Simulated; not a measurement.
# Cd2F4, r2SCAN0: a self-consistent calculation at fixed positions

Program: an electronic-structure code (development build), plane waves with its own PAW datasets. The cell is strained, with displaced atoms. It was generated, and needn't be a real material.

## Input

Lengths are in Å, energies in eV and positions fractional. Keys for the starting density, mixing and convergence are left out.

```yaml
crystal:
  lattice:
    - [-2.690451, 5.40252, 2.725037]
    - [2.683071, 0.008204, 2.701249]
    - [2.696452, 2.706849, -0.005178]
  atoms:
    - { symbol: Cd, position: [0.988266, 0.986614, 0.035742] }
    - { symbol: Cd, position: [0.491952, 0.462167, 0.983374] }
    - { symbol: F, position: [0.14587, 0.391384, 0.232838] }
    - { symbol: F, position: [0.632551, 0.834573, 0.271046] }
    - { symbol: F, position: [0.355653, 0.147627, 0.755402] }
    - { symbol: F, position: [0.888878, 0.672919, 0.666398] }
kpoints:
  mp_grid: { grid: [2, 3, 4], shift: [0, 0, 0] }
magnetization:
  spin_polarized: false
scf:
  occupations: { method: fermi_dirac, width: 0.0595 }
hamiltonian:
  pseudopotentials: { kind: paw }
  xc: r2scan0
basis:
  ecutwfc: 500
```

## Result

The hybrid ran on the mesh above. Its free energy and density were then corrected to a 3×6×6 mesh, by adding the change that an r2SCAN run showed between the two meshes.

- Free energy: -19775.7429 eV per cell, -3295.9572 eV per atom (its zero depends on the PAW datasets)
- Valence electrons: 68
- k-points at the start of the run: 14
- Spin: not polarised

Electrons near each atom are the smooth valence density's integral over a sphere (radii in Å: Cd 1.40, F 0.96). The spheres may overlap, only waves up to 11 Å⁻¹ are summed, and the values aren't ionic charges.

| Atom | Electrons |
|---|---|
| Cd 1 | 18.66 |
| Cd 2 | 18.53 |
| F 3 | 6.77 |
| F 4 | 6.76 |
| F 5 | 6.77 |
| F 6 | 6.80 |

Long-wave Fourier components of the smooth valence density, as its integral over the cell times exp(-iG·r), in electrons:

| h k l | d, Å | Re | Im |
|---|---|---|---|
| 1 0 0 | 6.249 | 0.57 | -0.97 |
| 1 0 1 | 3.261 | -0.43 | -6.75 |
| 0 1 0 | 3.256 | -0.44 | -0.31 |
| 0 1 1 | 3.248 | 2.79 | -7.78 |
| 0 0 1 | 3.127 | 24.4 | -2.31 |
| 2 0 0 | 3.124 | 25.0 | 3.37 |
| 1 1 1 | 3.119 | 27.3 | 4.35 |
| 1 -1 0 | 3.106 | 31.8 | -2.62 |
| 1 1 0 | 2.710 | 4.14 | 7.79 |
| 2 0 1 | 2.702 | 4.48 | 0.69 |
| 1 -1 -1 | 2.692 | 3.92 | 0.72 |
| 1 0 -1 | 2.486 | -2.58 | 0.94 |
| 2 1 1 | 2.484 | 1.93 | -6.06 |
| 2 -1 0 | 2.468 | -1.01 | 2.08 |

This state isn't known to be the ground state.
